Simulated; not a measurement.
# Al2V2O8, r2SCAN: a self-consistent calculation at fixed positions

Program: an electronic-structure code (development build), plane waves with its own PAW datasets. The cell is a known structure type with other elements put in, at an estimated volume. It was generated, and needn't be a real material.

## Input

Lengths are in Å, energies in eV and positions fractional. Keys for the starting density, mixing and convergence are left out.

```yaml
crystal:
  lattice:
    - [4.453047, 2.801261, 0.0]
    - [4.453047, -2.801261, 0.0]
    - [0.178191, 0.0, -4.455866]
  atoms:
    - { symbol: Al, position: [0.259, 0.259, 0.5142] }
    - { symbol: Al, position: [0.741, 0.741, 0.4858] }
    - { symbol: V, position: [0.7716, 0.2284, 0.0] }
    - { symbol: V, position: [0.2284, 0.7716, 0.0] }
    - { symbol: O, position: [0.3953, 0.9055, 0.6988] }
    - { symbol: O, position: [0.0945, 0.6047, 0.3012] }
    - { symbol: O, position: [0.6047, 0.0945, 0.3012] }
    - { symbol: O, position: [0.9055, 0.3953, 0.6988] }
    - { symbol: O, position: [0.1141, 0.1141, 0.2209] }
    - { symbol: O, position: [0.8859, 0.8859, 0.7791] }
    - { symbol: O, position: [0.4023, 0.4023, 0.8025] }
    - { symbol: O, position: [0.5977, 0.5977, 0.1975] }
kpoints:
  mp_grid: { grid: [4, 4, 4], shift: [0.5, 0.5, 0.5] }
magnetization:
  spin_polarized: false
scf:
  occupations: { method: fermi_dirac }
  lower_state_search: "off"
hamiltonian:
  pseudopotentials: { kind: paw }
  xc: r2scan
basis:
  ecutwfc: 500
```

## Result

- Free energy: -11474.5065 eV per cell, -956.2089 eV per atom (its zero depends on the PAW datasets)
- Energy extrapolated to zero smearing: -11474.4621 eV per cell
- Valence electrons: 80
- k-points at the start of the run: 20
- Spin: not polarised

Electrons near each atom are the smooth valence density's integral over a sphere (radii in Å: Al 1.40, V 1.40, O 0.95). The spheres may overlap, only waves up to 11 Å⁻¹ are summed, and the values aren't ionic charges.

| Atom | Electrons |
|---|---|
| Al 1 | 4.22 |
| Al 2 | 4.22 |
| V 3 | 13.40 |
| V 4 | 13.40 |
| O 5 | 5.84 |
| O 6 | 5.84 |
| O 7 | 5.84 |
| O 8 | 5.84 |
| O 9 | 5.75 |
| O 10 | 5.75 |
| O 11 | 5.75 |
| O 12 | 5.75 |

Long-wave Fourier components of the smooth valence density, as the integral over the cell of the density times exp(-iG·r), in electrons:

| h k l | d, Å | Re | Im |
|---|---|---|---|
| 0 1 0 | 4.741 | 2.30 | 0.00 |
| 1 0 0 | 4.741 | 2.30 | 0.00 |
| 0 0 1 | 4.456 | 16.2 | 0.00 |
| 1 1 0 | 4.449 | 15.9 | 0.00 |
| 0 1 1 | 3.282 | 0.74 | 0.00 |
| 1 0 1 | 3.282 | 0.74 | 0.00 |
| 1 1 1 | 3.213 | 20.6 | 0.00 |
| 0 1 -1 | 3.213 | 1.37 | 0.00 |
| 1 0 -1 | 3.213 | 1.37 | 0.00 |
| 1 1 -1 | 3.087 | 20.7 | 0.00 |
| 1 -1 0 | 2.801 | -14.3 | 0.00 |
| 1 2 0 | 2.622 | -0.69 | 0.00 |
| 2 1 0 | 2.622 | -0.69 | 0.00 |
| 1 -1 1 | 2.372 | -4.52 | 0.00 |

This state isn't known to be the ground state.
